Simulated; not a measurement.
# SeCs2Br6, PBE: a self-consistent calculation at fixed positions

Program: an electronic-structure code (development build), plane waves with its own PAW datasets. The cell is a known structure type with other elements put in, at an estimated volume. It was generated, and needn't be a real material.

## Input

Lengths are in Å, energies in eV and positions fractional. Keys for the starting density, mixing and convergence are left out.

```yaml
crystal:
  lattice:
    - [0.0, 5.368964, 5.368964]
    - [5.368964, 0.0, 5.368964]
    - [5.368964, 5.368964, 0.0]
  atoms:
    - { symbol: Se, position: [0.0, 0.0, 0.0] }
    - { symbol: Cs, position: [0.25, 0.25, 0.25] }
    - { symbol: Cs, position: [0.75, 0.75, 0.75] }
    - { symbol: Br, position: [0.76, 0.24, 0.24] }
    - { symbol: Br, position: [0.24, 0.76, 0.24] }
    - { symbol: Br, position: [0.24, 0.76, 0.76] }
    - { symbol: Br, position: [0.76, 0.24, 0.76] }
    - { symbol: Br, position: [0.24, 0.24, 0.76] }
    - { symbol: Br, position: [0.76, 0.76, 0.24] }
kpoints:
  mp_grid: { grid: [3, 3, 3], shift: [0.0, 0.0, 0.0] }
magnetization:
  spin_polarized: false
scf:
  occupations: { method: fermi_dirac }
  lower_state_search: "off"
hamiltonian:
  pseudopotentials: { kind: paw }
  xc: pbe
total_charge: -2
basis:
  ecutwfc: 420
```

## Result

- Free energy: -33506.9861 eV per cell, -3722.9985 eV per atom (its zero depends on the PAW datasets)
- Energy extrapolated to zero smearing: -33506.9056 eV per cell
- Valence electrons: 78
- k-points at the start of the run: 4
- Spin: not polarised

Electrons near each atom are the smooth valence density's integral over a sphere (radii in Å: Se 1.40, Cs 1.40, Br 1.40). The spheres may overlap, only waves up to 11 Å⁻¹ are summed, and the values aren't ionic charges.

| Atom | Electrons |
|---|---|
| Se 1 | 15.08 |
| Cs 2 | 6.73 |
| Cs 3 | 6.73 |
| Br 4 | 6.16 |
| Br 5 | 6.16 |
| Br 6 | 6.16 |
| Br 7 | 6.16 |
| Br 8 | 6.16 |
| Br 9 | 6.16 |

Long-wave Fourier components of the smooth valence density, as its integral over the cell times exp(-iG·r), in electrons:

| h k l | d, Å | Re | Im |
|---|---|---|---|
| 0 1 0 | 6.199 | 16.4 | 0.00 |
| 1 0 0 | 6.199 | 16.4 | 0.00 |
| 1 1 1 | 6.199 | 16.4 | 0.00 |
| 0 0 1 | 6.199 | 16.4 | 0.00 |
| 0 1 1 | 5.369 | 12.7 | 0.00 |
| 1 0 1 | 5.369 | 12.7 | 0.00 |
| 1 1 0 | 5.369 | 12.7 | 0.00 |
| 0 1 -1 | 3.796 | 12.9 | 0.00 |
| 1 0 -1 | 3.796 | 12.9 | 0.00 |
| 1 1 2 | 3.796 | 12.9 | 0.00 |
| 1 2 1 | 3.796 | 12.9 | 0.00 |
| 1 -1 0 | 3.796 | 12.9 | 0.00 |
| 2 1 1 | 3.796 | 12.9 | 0.00 |
| 0 2 1 | 3.238 | 10.9 | 0.00 |

This state isn't known to be the ground state.
